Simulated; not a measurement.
# Mn2O2Br2, r2SCAN +U: a self-consistent calculation at fixed positions

Program: an electronic-structure code (development build), plane waves with its own PAW datasets. The cell is a known structure type with other elements put in, then strained and with its atoms displaced. It was generated, and needn't be a real material.

## Input

Lengths are in Å, energies in eV and positions fractional. Keys for the starting density, mixing and convergence are left out.

```yaml
crystal:
  lattice:
    - [3.968066, 0.04072, 0.03605]
    - [0.04072, 3.686721, -0.059306]
    - [0.067861, -0.111638, 7.210207]
  atoms:
    - { symbol: Mn, position: [0.012525, 0.502545, 0.155785] }
    - { symbol: Mn, position: [0.470698, 0.979081, 0.834083] }
    - { symbol: O, position: [0.020487, 0.973226, 0.997263] }
    - { symbol: O, position: [0.528818, 0.514109, 0.976014] }
    - { symbol: Br, position: [0.008043, 0.520763, 0.64983] }
    - { symbol: Br, position: [0.466952, 0.02448, 0.368104] }
kpoints:
  mp_grid: { grid: [5, 5, 3], shift: [0.5, 0.0, 0.5] }
magnetization:
  spin_polarized: true
scf:
  occupations: { method: fermi_dirac }
hamiltonian:
  pseudopotentials: { kind: paw }
  xc: r2scan
  hubbard:
    projectors: all-electron-ortho-atomic
    sites: [{ species: Mn, l: d, u_eff: 3.19 }]
basis:
  ecutwfc: 500
```

## Result

- Free energy: -14530.2487 eV per cell, -2421.7081 eV per atom (its zero depends on the PAW datasets)
- Energy extrapolated to zero smearing: -14530.1938 eV per cell
- Valence electrons: 56
- k-points at the start of the run: 38
- Spin: collinear
- Total spin moment of the cell: about 8.0 μB

Electrons near each atom are the smooth valence density's integral over a sphere (radii in Å: Mn 1.40, O 0.95, Br 1.40). The spheres may overlap, only waves up to 11 Å⁻¹ are summed, and the values aren't ionic charges. The spin moments are the program's own, from other spheres that don't overlap.

| Atom | Electrons | Spin moment, μB |
|---|---|---|
| Mn 1 | 13.68 | 4.16 |
| Mn 2 | 13.86 | 4.00 |
| O 3 | 5.55 | -0.50 |
| O 4 | 5.54 | -0.52 |
| Br 5 | 6.06 | -0.23 |
| Br 6 | 6.06 | -0.16 |

Long-wave Fourier components of the smooth valence density, as its integral over the cell times exp(-iG·r), in electrons:

| h k l | d, Å | Re | Im |
|---|---|---|---|
| 0 0 1 | 7.207 | 18.4 | 1.85 |
| 1 0 0 | 3.967 | 0.28 | -3.91 |
| 0 1 0 | 3.685 | -0.14 | 2.87 |
| 0 0 2 | 3.603 | -1.54 | 1.19 |
| 1 0 1 | 3.503 | 1.54 | -14.2 |
| 1 0 -1 | 3.448 | 0.54 | 12.8 |
| 0 1 -1 | 3.324 | 1.00 | -10.2 |
| 0 1 1 | 3.239 | -2.76 | 14.3 |
| 1 1 0 | 2.729 | -15.2 | -2.76 |
| 1 0 2 | 2.693 | 1.73 | -21.1 |
| 1 -1 0 | 2.671 | -15.3 | -2.45 |
| 1 0 -2 | 2.642 | -0.20 | 23.6 |
| 0 1 -2 | 2.618 | 0.02 | -19.6 |
| 1 1 -1 | 2.562 | -2.42 | -2.59 |

This state isn't known to be the ground state.
